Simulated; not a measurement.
# P2Na6Hg, r2SCAN: a self-consistent calculation at fixed positions

Program: an electronic-structure code (development build), plane waves with its own PAW datasets. The system is an isolated atom, molecule or cluster in a periodic box.

## Input

Lengths are in Å, energies in eV and positions fractional. Keys for the starting density, mixing and convergence are left out.

```yaml
crystal:
  lattice:
    - [15.319125, 0.0, 0.0]
    - [0.0, 15.319125, 0.0]
    - [0.0, 0.0, 15.319125]
  atoms:
    - { symbol: P, position: [0.5, 0.499999942, 0.353190969] }
    - { symbol: Na, position: [0.5, 0.321211746, 0.392109262] }
    - { symbol: Na, position: [0.345165038, 0.410605937, 0.607890738] }
    - { symbol: Na, position: [0.345165038, 0.589394063, 0.392109262] }
    - { symbol: Na, position: [0.654834962, 0.410605937, 0.607890738] }
    - { symbol: Na, position: [0.654834962, 0.589394063, 0.392109262] }
    - { symbol: Hg, position: [0.5, 0.5, 0.5] }
    - { symbol: P, position: [0.5, 0.500000058, 0.646809031] }
    - { symbol: Na, position: [0.5, 0.678788254, 0.607890738] }
kpoints:
  mp_grid: { grid: [1, 1, 1], shift: [0.0, 0.0, 0.0] }
magnetization:
  spin_polarized: false
scf:
  occupations: { method: fermi_dirac }
  lower_state_search: "off"
hamiltonian:
  pseudopotentials: { kind: paw }
  xc: r2scan
basis:
  ecutwfc: 500
```

## Result

- Free energy: -24274.8158 eV per cell, -2697.2018 eV per atom (its zero depends on the PAW datasets)
- Energy extrapolated to zero smearing: -24274.7696 eV per cell
- Valence electrons: 84
- k-points at the start of the run: 1
- Spin: not polarised

Electrons near each atom are the smooth valence density's integral over a sphere (radii in Å: P 1.39, Na 1.40, Hg 1.40). The spheres may overlap, only waves up to 11 Å⁻¹ are summed, and the values aren't ionic charges.

| Atom | Electrons |
|---|---|
| P 1 | 4.52 |
| Na 2 | 8.18 |
| Na 3 | 8.18 |
| Na 4 | 8.18 |
| Na 5 | 8.18 |
| Na 6 | 8.18 |
| Hg 7 | 19.00 |
| P 8 | 4.52 |
| Na 9 | 8.18 |

Long-wave Fourier components of the smooth valence density, as its integral over the cell times exp(-iG·r), in electrons:

| h k l | d, Å | Re | Im |
|---|---|---|---|
| 0 0 1 | 15.319 | -66.5 | 0.00 |
| 0 1 0 | 15.319 | -67.1 | 0.00 |
| 1 0 0 | 15.319 | -67.1 | 0.00 |
| 0 1 1 | 10.832 | 55.2 | 0.00 |
| 0 1 -1 | 10.832 | 51.9 | 0.00 |
| 1 0 1 | 10.832 | 53.6 | 0.00 |
| 1 0 -1 | 10.832 | 53.6 | 0.00 |
| 1 1 0 | 10.832 | 53.1 | 0.00 |
| 1 -1 0 | 10.832 | 53.1 | 0.00 |
| 1 1 1 | 8.845 | -39.8 | 0.00 |
| 1 1 -1 | 8.845 | -45.9 | 0.00 |
| 1 -1 1 | 8.845 | -45.9 | 0.00 |
| 1 -1 -1 | 8.845 | -39.8 | 0.00 |
| 0 0 2 | 7.660 | 26.7 | 0.00 |

This state isn't known to be the ground state.
